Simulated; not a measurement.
# V4, PBE0: a self-consistent calculation at fixed positions

Program: an electronic-structure code (development build), plane waves with its own PAW datasets. The cell is strained, with displaced atoms. It was generated, and needn't be a real material.

## Input

Lengths are in Å, energies in eV and positions fractional. Keys for the starting density, mixing and convergence are left out.

```yaml
crystal:
  lattice:
    - [-3.129158, 0.018571, 3.156075]
    - [3.055094, -0.03584, 3.082011]
    - [-0.027206, 3.06325, -0.008635]
  atoms:
    - { symbol: V, position: [0.007996, 0.999567, 0.009754] }
    - { symbol: V, position: [0.002462, 0.510533, 0.460492] }
    - { symbol: V, position: [0.500538, 0.030382, 0.486852] }
    - { symbol: V, position: [0.508239, 0.484357, 0.995907] }
kpoints:
  mp_grid: { grid: [3, 3, 4], shift: [0, 0, 0] }
magnetization:
  spin_polarized: false
scf:
  occupations: { method: fermi_dirac }
hamiltonian:
  pseudopotentials: { kind: paw }
  xc: pbe0
basis:
  ecutwfc: 420
```

## Result

The hybrid ran on the mesh above. Its free energy and density were then corrected to a 4×4×6 mesh, by adding the change that a PBE run showed between the two meshes.

- Free energy: -11643.6580 eV per cell, -2910.9145 eV per atom (its zero depends on the PAW datasets)
- Valence electrons: 52
- k-points at the start of the run: 19
- Spin: not polarised

Electrons near each atom are the smooth valence density's integral over a sphere (radii in Å: V 1.40). The spheres may overlap, only waves up to 11 Å⁻¹ are summed, and the values aren't ionic charges.

| Atom | Electrons |
|---|---|
| V 1 | 12.25 |
| V 2 | 12.25 |
| V 3 | 12.28 |
| V 4 | 12.29 |

Long-wave Fourier components of the smooth valence density, as its integral over the cell times exp(-iG·r), in electrons:

| h k l | d, Å | Re | Im |
|---|---|---|---|
| 1 0 0 | 4.444 | -0.01 | -0.11 |
| 0 1 0 | 4.339 | -0.12 | -2.30 |
| 1 1 0 | 3.118 | 0.17 | 2.39 |
| 1 -1 0 | 3.091 | 0.05 | -3.80 |
| 0 0 1 | 3.063 | 0.27 | -3.10 |
| 1 0 1 | 2.532 | 0.12 | -1.70 |
| 0 1 -1 | 2.522 | -0.08 | -0.34 |
| 1 0 -1 | 2.512 | 0.24 | 1.88 |
| 0 1 1 | 2.483 | -0.04 | 0.75 |
| 2 0 0 | 2.222 | 25.2 | -1.52 |
| 1 -1 1 | 2.195 | 24.3 | 2.01 |
| 1 1 -1 | 2.192 | 24.3 | -3.49 |
| 1 1 1 | 2.179 | 24.5 | 0.11 |
| 0 2 0 | 2.170 | 23.8 | -1.86 |

This state isn't known to be the ground state.
